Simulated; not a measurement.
# B9Sr3, PBEsol: a self-consistent calculation at fixed positions

Program: an electronic-structure code (development build), plane waves with its own PAW datasets. The cell is a known structure type with other elements put in, at an estimated volume. It was generated, and needn't be a real material.

## Input

Lengths are in Å, energies in eV and positions fractional. Keys for the starting density, mixing and convergence are left out.

```yaml
crystal:
  lattice:
    - [0.0, 5.134869, 0.0]
    - [5.134869, 0.0, 0.0]
    - [2.567434, 2.567434, -6.05216]
  atoms:
    - { symbol: B, position: [0.3931, 0.6985, 0.2138] }
    - { symbol: B, position: [0.3015, 0.6069, 0.7862] }
    - { symbol: B, position: [0.3931, 0.0877, 0.2138] }
    - { symbol: B, position: [0.9123, 0.6069, 0.7862] }
    - { symbol: B, position: [0.2217, 0.428, 0.5566] }
    - { symbol: B, position: [0.572, 0.7783, 0.4434] }
    - { symbol: B, position: [0.2217, 0.0154, 0.5566] }
    - { symbol: B, position: [0.9846, 0.7783, 0.4434] }
    - { symbol: Sr, position: [0.8725, 0.3725, 0.255] }
    - { symbol: Sr, position: [0.6275, 0.1275, 0.745] }
    - { symbol: Sr, position: [0.0, 0.0, 0.0] }
    - { symbol: B, position: [0.5, 0.5, 0.0] }
kpoints:
  mp_grid: { grid: [4, 4, 3], shift: [0.0, 0.0, 0.5] }
magnetization:
  spin_polarized: false
scf:
  occupations: { method: fermi_dirac, width: 0.1008 }
  lower_state_search: "off"
hamiltonian:
  pseudopotentials: { kind: paw }
  xc: pbesol
basis:
  ecutwfc: 420
```

## Result

- Free energy: -11842.8916 eV per cell, -986.9076 eV per atom (its zero depends on the PAW datasets)
- Energy extrapolated to zero smearing: -11842.8258 eV per cell
- Valence electrons: 57
- k-points at the start of the run: 17
- Spin: not polarised

Electrons near each atom are the smooth valence density's integral over a sphere (radii in Å: B 1.15, Sr 1.40). The spheres may overlap, only waves up to 11 Å⁻¹ are summed, and the values aren't ionic charges.

| Atom | Electrons |
|---|---|
| B 1 | 2.56 |
| B 2 | 2.56 |
| B 3 | 2.56 |
| B 4 | 2.56 |
| B 5 | 2.44 |
| B 6 | 2.44 |
| B 7 | 2.44 |
| B 8 | 2.44 |
| Sr 9 | 8.23 |
| Sr 10 | 8.23 |
| Sr 11 | 8.30 |
| B 12 | 2.58 |

Long-wave Fourier components of the smooth valence density, as its integral over the cell times exp(-iG·r), in electrons:

| h k l | d, Å | Re | Im |
|---|---|---|---|
| 0 0 1 | 6.052 | 2.99 | 0.00 |
| 0 1 1 | 4.727 | 3.50 | 3.30 |
| 1 0 1 | 4.727 | 3.50 | -3.30 |
| 0 1 0 | 4.727 | 3.50 | -3.30 |
| 1 0 0 | 4.727 | 3.50 | 3.30 |
| 1 -1 0 | 3.631 | -4.24 | 0.00 |
| 1 1 1 | 3.631 | -4.24 | 0.00 |
| 0 1 2 | 3.172 | 2.36 | 4.78 |
| 0 1 -1 | 3.172 | 2.36 | -4.78 |
| 1 0 2 | 3.172 | 2.36 | -4.78 |
| 1 0 -1 | 3.172 | 2.36 | 4.78 |
| 1 1 0 | 3.114 | 4.53 | 0.00 |
| 1 1 2 | 3.114 | 4.53 | 0.00 |
| 1 -1 1 | 3.114 | 4.53 | 0.00 |

This state isn't known to be the ground state.
